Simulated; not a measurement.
# Bi4Pd2, r2SCAN: a self-consistent calculation at fixed positions

Program: an electronic-structure code (development build), plane waves with its own PAW datasets. The cell is a known structure type with other elements put in, then strained and with its atoms displaced. It was generated, and needn't be a real material.

## Input

Lengths are in Å, energies in eV and positions fractional. Keys for the starting density, mixing and convergence are left out.

```yaml
crystal:
  lattice:
    - [-3.526113, 3.55228, 2.981302]
    - [3.637015, -3.525527, 3.080107]
    - [3.330454, 3.329867, -2.949889]
  atoms:
    - { symbol: Bi, position: [0.687752, 0.160693, 0.8765] }
    - { symbol: Bi, position: [0.192329, 0.320834, 0.536015] }
    - { symbol: Bi, position: [0.389343, 0.869785, 0.216544] }
    - { symbol: Bi, position: [0.8565, 0.619203, 0.484135] }
    - { symbol: Pd, position: [0.251547, 0.244625, 0.957265] }
    - { symbol: Pd, position: [0.80148, 0.757867, 0.06079] }
kpoints:
  mp_grid: { grid: [4, 4, 4], shift: [0.0, 0.0, 0.0] }
magnetization:
  spin_polarized: false
scf:
  occupations: { method: tetrahedron }
  lower_state_search: "off"
hamiltonian:
  pseudopotentials: { kind: paw }
  xc: r2scan
basis:
  ecutwfc: 500
```

## Result

- Free energy: -63615.7906 eV per cell, -10602.6318 eV per atom (its zero depends on the PAW datasets)
- Valence electrons: 96
- k-points at the start of the run: 36
- Spin: not polarised

Electrons near each atom are the smooth valence density's integral over a sphere (radii in Å: Bi 1.40, Pd 1.40). The spheres may overlap, only waves up to 11 Å⁻¹ are summed, and the values aren't ionic charges.

| Atom | Electrons |
|---|---|
| Bi 1 | 12.83 |
| Bi 2 | 12.91 |
| Bi 3 | 12.80 |
| Bi 4 | 12.83 |
| Pd 5 | 17.38 |
| Pd 6 | 17.30 |

Long-wave Fourier components of the smooth valence density, as its integral over the cell times exp(-iG·r), in electrons:

| h k l | d, Å | Re | Im |
|---|---|---|---|
| 1 -1 0 | 5.034 | 16.0 | -4.60 |
| 0 0 1 | 4.756 | 16.6 | -3.33 |
| 0 1 0 | 4.655 | 1.83 | -3.77 |
| 1 0 0 | 4.569 | 2.66 | 0.70 |
| 0 1 -1 | 4.521 | -7.24 | 0.36 |
| 1 0 -1 | 4.486 | -9.37 | 2.22 |
| 1 -1 -1 | 3.478 | 12.5 | -2.53 |
| 1 -1 1 | 3.437 | 5.44 | 2.77 |
| 1 1 -1 | 3.029 | 8.15 | 3.61 |
| 1 -2 0 | 2.848 | -23.5 | 8.05 |
| 1 -2 1 | 2.805 | 8.81 | -8.22 |
| 2 -1 0 | 2.789 | 26.0 | -11.9 |
| 2 -1 -1 | 2.780 | -20.2 | 6.78 |
| 0 1 1 | 2.755 | 31.1 | -4.56 |

This state isn't known to be the ground state.
